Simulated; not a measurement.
# Te4In2Ag2, r2SCAN0: a self-consistent calculation at fixed positions

Program: an electronic-structure code (development build), plane waves with its own PAW datasets. The cell is strained, with displaced atoms. It was generated, and needn't be a real material.

## Input

Lengths are in Å, energies in eV and positions fractional. Keys for the starting density, mixing and convergence are left out.

```yaml
crystal:
  lattice:
    - [0.021789, 6.662842, 0.001111]
    - [6.429351, 0.021789, 0.005109]
    - [3.220562, 3.341226, -6.555845]
  atoms:
    - { symbol: Te, position: [0.345134, 0.347224, 0.745907] }
    - { symbol: Te, position: [0.60845, 0.106373, 0.292414] }
    - { symbol: Te, position: [0.890538, 0.900542, 0.724606] }
    - { symbol: Te, position: [0.170956, 0.65778, 0.205619] }
    - { symbol: In, position: [0.514761, 0.515591, 0.987889] }
    - { symbol: In, position: [0.246344, 0.737637, 0.488213] }
    - { symbol: Ag, position: [0.025965, 0.039321, 0.983547] }
    - { symbol: Ag, position: [0.772991, 0.28132, 0.463144] }
kpoints:
  mp_grid: { grid: [2, 2, 2], shift: [0, 0, 0] }
magnetization:
  spin_polarized: false
scf:
  occupations: { method: fermi_dirac, width: 0.0337 }
hamiltonian:
  pseudopotentials: { kind: paw }
  xc: r2scan0
basis:
  ecutwfc: 500
```

## Result

The hybrid ran on the mesh above. Its free energy and density were then corrected to a 3×3×3 mesh, by adding the change that an r2SCAN run showed between the two meshes.

- Free energy: -54411.5822 eV per cell, -6801.4478 eV per atom (its zero depends on the PAW datasets)
- Valence electrons: 128
- k-points at the start of the run: 8
- Spin: not polarised

Electrons near each atom are the smooth valence density's integral over a sphere (radii in Å: Te 1.40, In 1.40, Ag 1.40). The spheres may overlap, only waves up to 11 Å⁻¹ are summed, and the values aren't ionic charges.

| Atom | Electrons |
|---|---|
| Te 1 | 14.22 |
| Te 2 | 14.14 |
| Te 3 | 14.11 |
| Te 4 | 14.21 |
| In 5 | 11.30 |
| In 6 | 11.40 |
| Ag 7 | 18.17 |
| Ag 8 | 18.03 |

Long-wave Fourier components of the smooth valence density, as the integral over the cell of the density times exp(-iG·r), in electrons:

| h k l | d, Å | Re | Im |
|---|---|---|---|
| 0 0 1 | 6.559 | -2.08 | -1.29 |
| 1 0 0 | 5.941 | 7.28 | -1.93 |
| 1 0 1 | 5.940 | 9.06 | -6.78 |
| 0 1 0 | 5.777 | 7.90 | -9.04 |
| 0 1 1 | 5.770 | 6.52 | 8.25 |
| 1 1 1 | 4.642 | 0.08 | -12.7 |
| 1 -1 0 | 4.611 | -0.03 | 3.24 |
| 1 1 0 | 3.792 | 46.4 | 30.7 |
| 1 1 2 | 3.787 | 48.7 | -42.6 |
| 1 -1 1 | 3.774 | 43.9 | 51.5 |
| 1 -1 -1 | 3.771 | 44.0 | -48.2 |
| 1 0 -1 | 3.656 | 3.38 | -17.7 |
| 1 0 2 | 3.655 | -3.21 | 0.47 |
| 0 1 -1 | 3.618 | 0.89 | 4.45 |

This state isn't known to be the ground state.
